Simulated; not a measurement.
# Zn2F12Sn2, a composed functional: a self-consistent calculation at fixed positions

Program: an electronic-structure code (development build), plane waves with its own PAW datasets. The cell is a slab in vacuum. It was generated, and needn't be a real material.

## Input

Lengths are in Å, energies in eV and positions fractional. Keys for the starting density, mixing and convergence are left out.

```yaml
crystal:
  lattice:
    - [5.545758, 0.0, 0.0]
    - [2.392412, 8.734866, 0.0]
    - [0.0, 0.0, 13.353771]
  atoms:
    - { symbol: Zn, position: [0.421637, 0.354147, 0.050928] }
    - { symbol: Zn, position: [0.169215, 0.889327, 0.217726] }
    - { symbol: F, position: [0.132156, 0.207251, 0.087677] }
    - { symbol: F, position: [0.918092, 0.741272, 0.248862] }
    - { symbol: F, position: [0.197303, 0.877451, 0.0467] }
    - { symbol: F, position: [0.96103, 0.410241, 0.20615] }
    - { symbol: F, position: [0.137414, 0.59738, 0.079828] }
    - { symbol: F, position: [0.907681, 0.137821, 0.24721] }
    - { symbol: F, position: [0.722857, 0.499415, 0.037014] }
    - { symbol: F, position: [0.472289, 0.036008, 0.20003] }
    - { symbol: F, position: [0.648232, 0.813115, 0.066554] }
    - { symbol: F, position: [0.420843, 0.360163, 0.233355] }
    - { symbol: F, position: [0.706261, 0.091912, 0.035279] }
    - { symbol: F, position: [0.476498, 0.641025, 0.201415] }
    - { symbol: Sn, position: [0.789427, 0.615904, 0.139911] }
    - { symbol: Sn, position: [0.547256, 0.158011, 0.302761] }
kpoints:
  mp_grid: { grid: [4, 2, 1], shift: [0.0, 0.0, 0.0] }
magnetization:
  spin_polarized: false
scf:
  occupations: { method: fermi_dirac }
  lower_state_search: "off"
hamiltonian:
  pseudopotentials: { kind: paw }
  xc:
    exchange: { pbe: { weight: 1.0, kappa: 1.17, mu: 0.2053 } }
    correlation: lyp
basis:
  ecutwfc: 420
```

## Result

- Free energy: -28362.1800 eV per cell, -1772.6362 eV per atom (its zero depends on the PAW datasets)
- Energy extrapolated to zero smearing: -28361.9556 eV per cell
- Valence electrons: 136
- k-points at the start of the run: 6
- Spin: not polarised

Electrons near each atom are the smooth valence density's integral over a sphere (radii in Å: Zn 1.40, F 0.96, Sn 1.40). The spheres may overlap, only waves up to 11 Å⁻¹ are summed, and the values aren't ionic charges.

| Atom | Electrons |
|---|---|
| Zn 1 | 10.42 |
| Zn 2 | 10.51 |
| F 3 | 6.44 |
| F 4 | 6.67 |
| F 5 | 6.42 |
| F 6 | 6.63 |
| F 7 | 6.66 |
| F 8 | 6.62 |
| F 9 | 6.77 |
| F 10 | 6.71 |
| F 11 | 6.62 |
| F 12 | 6.66 |
| F 13 | 6.42 |
| F 14 | 6.74 |
| Sn 15 | 13.02 |
| Sn 16 | 12.46 |

Long-wave Fourier components of the smooth valence density, as the integral over the cell of the density times exp(-iG·r), in electrons:

| h k l | d, Å | Re | Im |
|---|---|---|---|
| 0 0 1 | 13.354 | 63.3 | -93.5 |
| 0 1 0 | 8.735 | -1.79 | -2.73 |
| 0 1 1 | 7.310 | -12.3 | 3.81 |
| 0 1 -1 | 7.310 | -9.37 | 7.82 |
| 0 0 2 | 6.677 | -20.7 | -54.3 |
| 1 0 0 | 5.349 | -8.93 | 5.59 |
| 0 1 2 | 5.305 | 3.36 | 14.6 |
| 0 1 -2 | 5.305 | -22.1 | -13.0 |
| 1 1 0 | 5.216 | -4.91 | 8.32 |
| 1 0 1 | 4.965 | 0.79 | 5.49 |
| 1 0 -1 | 4.965 | -4.22 | -2.05 |
| 1 1 1 | 4.859 | 1.57 | 0.35 |
| 1 1 -1 | 4.859 | -8.59 | -8.24 |
| 0 0 3 | 4.451 | -1.67 | -0.17 |

This state isn't known to be the ground state.
